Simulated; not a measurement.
# W2As2O2, a composed functional: a self-consistent calculation at fixed positions

Program: an electronic-structure code (development build), plane waves with its own PAW datasets. The cell is a known structure type with other elements put in, then strained and with its atoms displaced. It was generated, and needn't be a real material.

## Input

Lengths are in Å, energies in eV and positions fractional. Keys for the starting density, mixing and convergence are left out.

```yaml
crystal:
  lattice:
    - [3.345738, 0.01916, 0.035502]
    - [0.01916, 3.411437, 0.012934]
    - [0.078783, 0.028701, 7.437319]
  atoms:
    - { symbol: W, position: [0.719951, 0.748518, 0.363917] }
    - { symbol: W, position: [0.236609, 0.25254, 0.633858] }
    - { symbol: As, position: [0.278466, 0.27235, 0.176448] }
    - { symbol: As, position: [0.727146, 0.770711, 0.837435] }
    - { symbol: O, position: [0.726092, 0.236715, 0.501294] }
    - { symbol: O, position: [0.234317, 0.758856, 0.493923] }
kpoints:
  mp_grid: { grid: [3, 3, 1], shift: [0, 0, 0] }
magnetization:
  spin_polarized: false
scf:
  occupations: { method: gaussian, width: 0.023 }
hamiltonian:
  pseudopotentials: { kind: paw }
  xc: { preset: r2scan0, exx: 0.07 }
basis:
  ecutwfc: 500
```

## Result

The hybrid ran on the mesh above. Its free energy and density were then corrected to a 5×5×3 mesh, by adding the change that an r2SCAN run showed between the two meshes.

- Free energy: -31653.5882 eV per cell, -5275.5980 eV per atom (its zero depends on the PAW datasets)
- Valence electrons: 70
- k-points at the start of the run: 5
- Spin: not polarised

Electrons near each atom are the smooth valence density's integral over a sphere (radii in Å: W 1.40, As 1.40, O 0.95). The spheres may overlap, only waves up to 11 Å⁻¹ are summed, and the values aren't ionic charges.

| Atom | Electrons |
|---|---|
| W 1 | 13.18 |
| W 2 | 13.07 |
| As 3 | 14.12 |
| As 4 | 14.00 |
| O 5 | 6.10 |
| O 6 | 6.11 |

Long-wave Fourier components of the smooth valence density, as its integral over the cell times exp(-iG·r), in electrons:

| h k l | d, Å | Re | Im |
|---|---|---|---|
| 0 0 1 | 7.436 | -14.2 | -0.88 |
| 0 0 2 | 3.718 | -4.57 | 1.30 |
| 0 1 0 | 3.411 | 0.35 | 0.00 |
| 1 0 0 | 3.345 | -4.57 | -0.11 |
| 0 1 1 | 3.109 | -6.69 | 3.27 |
| 0 1 -1 | 3.092 | 5.82 | -1.57 |
| 1 0 1 | 3.075 | -7.54 | 2.89 |
| 1 0 -1 | 3.027 | 5.91 | -0.95 |
| 0 1 2 | 2.523 | -25.9 | 3.16 |
| 1 0 2 | 2.513 | -24.2 | -0.32 |
| 0 1 -2 | 2.504 | 27.3 | -0.91 |
| 0 0 3 | 2.479 | -15.5 | 2.11 |
| 1 0 -2 | 2.461 | 26.5 | 2.45 |
| 1 1 0 | 2.402 | -20.1 | 2.09 |

This state isn't known to be the ground state.
